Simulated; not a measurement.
# Nb4Hf6Ga6, r2SCAN: a self-consistent calculation at fixed positions

Program: an electronic-structure code (development build), plane waves with its own PAW datasets. The cell is disordered. It was generated, and needn't be a real material.

## Input

Lengths are in Å, energies in eV and positions fractional. Keys for the starting density, mixing and convergence are left out.

```yaml
crystal:
  lattice:
    - [7.318174, 1.12198, -0.768522]
    - [-1.548626, 6.091405, -1.017743]
    - [0.781059, 1.176558, 6.442582]
  atoms:
    - { symbol: Nb, position: [0.995515, 0.497589, 0.960875] }
    - { symbol: Nb, position: [0.213378, 0.837467, 0.797093] }
    - { symbol: Nb, position: [0.479052, 0.075359, 0.567218] }
    - { symbol: Nb, position: [0.962764, 0.060676, 0.012966] }
    - { symbol: Hf, position: [0.349236, 0.874307, 0.198471] }
    - { symbol: Hf, position: [0.598457, 0.661911, 0.606589] }
    - { symbol: Hf, position: [0.725748, 0.285017, 0.271503] }
    - { symbol: Hf, position: [0.710951, 0.724575, 0.149024] }
    - { symbol: Hf, position: [0.223637, 0.533641, 0.489214] }
    - { symbol: Hf, position: [0.392911, 0.503056, 0.960228] }
    - { symbol: Ga, position: [0.88435, 0.44193, 0.595961] }
    - { symbol: Ga, position: [0.201907, 0.227168, 0.755362] }
    - { symbol: Ga, position: [0.936576, 0.809533, 0.570818] }
    - { symbol: Ga, position: [0.664238, 0.296389, 0.823833] }
    - { symbol: Ga, position: [0.373269, 0.267079, 0.265515] }
    - { symbol: Ga, position: [0.133354, 0.079646, 0.440241] }
kpoints:
  mp_grid: { grid: [3, 3, 3], shift: [0.0, 0.0, 0.5] }
magnetization:
  spin_polarized: false
scf:
  occupations: { method: fermi_dirac }
  lower_state_search: "off"
hamiltonian:
  pseudopotentials: { kind: paw }
  xc: r2scan
basis:
  ecutwfc: 500
```

## Result

- Free energy: -135386.4677 eV per cell, -8461.6542 eV per atom (its zero depends on the PAW datasets)
- Energy extrapolated to zero smearing: -135386.2443 eV per cell
- Valence electrons: 286
- k-points at the start of the run: 14
- Spin: not polarised

Electrons near each atom are the smooth valence density's integral over a sphere (radii in Å: Nb 1.40, Hf 1.40, Ga 1.40). The spheres may overlap, only waves up to 11 Å⁻¹ are summed, and the values aren't ionic charges.

| Atom | Electrons |
|---|---|
| Nb 1 | 11.39 |
| Nb 2 | 11.66 |
| Nb 3 | 11.56 |
| Nb 4 | 11.37 |
| Hf 5 | 24.18 |
| Hf 6 | 24.10 |
| Hf 7 | 24.07 |
| Hf 8 | 24.03 |
| Hf 9 | 24.22 |
| Hf 10 | 24.36 |
| Ga 11 | 12.65 |
| Ga 12 | 12.75 |
| Ga 13 | 12.35 |
| Ga 14 | 12.36 |
| Ga 15 | 12.76 |
| Ga 16 | 12.55 |

Long-wave Fourier components of the smooth valence density, as its integral over the cell times exp(-iG·r), in electrons:

| h k l | d, Å | Re | Im |
|---|---|---|---|
| 1 0 0 | 7.414 | -26.9 | -13.1 |
| 0 0 1 | 6.589 | -12.8 | -10.5 |
| 0 1 0 | 6.347 | -35.6 | 8.66 |
| 1 0 1 | 5.030 | 2.38 | 22.2 |
| 1 -1 0 | 5.019 | 11.7 | -2.65 |
| 1 0 -1 | 4.827 | -19.5 | -10.6 |
| 1 1 0 | 4.646 | 13.0 | -22.8 |
| 0 1 -1 | 4.597 | 1.61 | 19.7 |
| 0 1 1 | 4.546 | -1.21 | -20.8 |
| 1 -1 1 | 4.065 | 3.77 | 22.3 |
| 1 -1 -1 | 3.924 | 12.7 | -9.08 |
| 1 1 1 | 3.830 | 12.6 | -1.31 |
| 1 1 -1 | 3.765 | 26.5 | 0.32 |
| 2 0 0 | 3.707 | -39.9 | 3.19 |

This state isn't known to be the ground state.
